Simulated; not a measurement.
# Cs2Y2Cd2Se6, PBE: a self-consistent calculation at fixed positions

Program: an electronic-structure code (development build), plane waves with its own PAW datasets. The cell is a slab in vacuum. It was generated, and needn't be a real material.

## Input

Lengths are in Å, energies in eV and positions fractional. Keys for the starting density, mixing and convergence are left out.

```yaml
crystal:
  lattice:
    - [8.531347, 0.0, 0.0]
    - [-0.539189, 11.173264, 0.0]
    - [0.0, 0.0, 14.649829]
  atoms:
    - { symbol: Cs, position: [0.602891, 0.746993, 0.153285] }
    - { symbol: Cs, position: [0.494537, 0.245364, 0.013442] }
    - { symbol: "Y", position: [0.076813, 0.984695, 0.226615] }
    - { symbol: "Y", position: [0.101349, 0.489631, 0.250449] }
    - { symbol: Cd, position: [0.110045, 0.754691, 0.090663] }
    - { symbol: Cd, position: [0.932259, 0.25349, 0.090308] }
    - { symbol: Se, position: [0.272913, 0.947174, 0.04718] }
    - { symbol: Se, position: [0.815134, 0.46296, 0.12319] }
    - { symbol: Se, position: [0.811865, 0.025593, 0.130179] }
    - { symbol: Se, position: [0.259353, 0.534604, 0.064558] }
    - { symbol: Se, position: [0.995188, 0.752038, 0.258626] }
    - { symbol: Se, position: [0.207389, 0.257766, 0.218489] }
kpoints:
  mp_grid: { grid: [2, 2, 1], shift: [0.0, 0.0, 0.0] }
magnetization:
  spin_polarized: false
scf:
  occupations: { method: fermi_dirac }
  lower_state_search: "off"
hamiltonian:
  pseudopotentials: { kind: paw }
  xc: pbe
basis:
  ecutwfc: 420
```

## Result

- Free energy: -68371.7192 eV per cell, -5697.6433 eV per atom (its zero depends on the PAW datasets)
- Energy extrapolated to zero smearing: -68371.7151 eV per cell
- Valence electrons: 176
- k-points at the start of the run: 4
- Spin: not polarised

Electrons near each atom are the smooth valence density's integral over a sphere (radii in Å: Cs 1.40, Y 1.40, Cd 1.40, Se 1.40). The spheres may overlap, only waves up to 11 Å⁻¹ are summed, and the values aren't ionic charges.

| Atom | Electrons |
|---|---|
| Cs 1 | 6.67 |
| Cs 2 | 6.66 |
| Y 3 | 8.78 |
| Y 4 | 8.68 |
| Cd 5 | 18.67 |
| Cd 6 | 18.58 |
| Se 7 | 14.89 |
| Se 8 | 14.88 |
| Se 9 | 14.95 |
| Se 10 | 14.83 |
| Se 11 | 15.04 |
| Se 12 | 14.93 |

Long-wave Fourier components of the smooth valence density, as its integral over the cell times exp(-iG·r), in electrons:

| h k l | d, Å | Re | Im |
|---|---|---|---|
| 0 0 1 | 14.650 | 102 | -114 |
| 0 1 0 | 11.173 | -0.58 | 2.75 |
| 0 1 1 | 8.884 | 5.74 | -1.46 |
| 0 1 -1 | 8.884 | -3.24 | -4.92 |
| 1 0 0 | 8.521 | 62.4 | -26.6 |
| 1 0 1 | 7.366 | 9.76 | -66.7 |
| 1 0 -1 | 7.366 | 34.8 | 39.3 |
| 0 0 2 | 7.325 | -4.65 | -98.0 |
| 1 -1 0 | 6.939 | -14.0 | -4.80 |
| 1 1 0 | 6.623 | 12.7 | 9.01 |
| 1 -1 1 | 6.271 | -22.7 | -0.15 |
| 1 -1 -1 | 6.271 | -21.9 | 2.97 |
| 0 1 2 | 6.126 | -1.13 | -3.51 |
| 0 1 -2 | 6.126 | 4.21 | -4.02 |

This state isn't known to be the ground state.
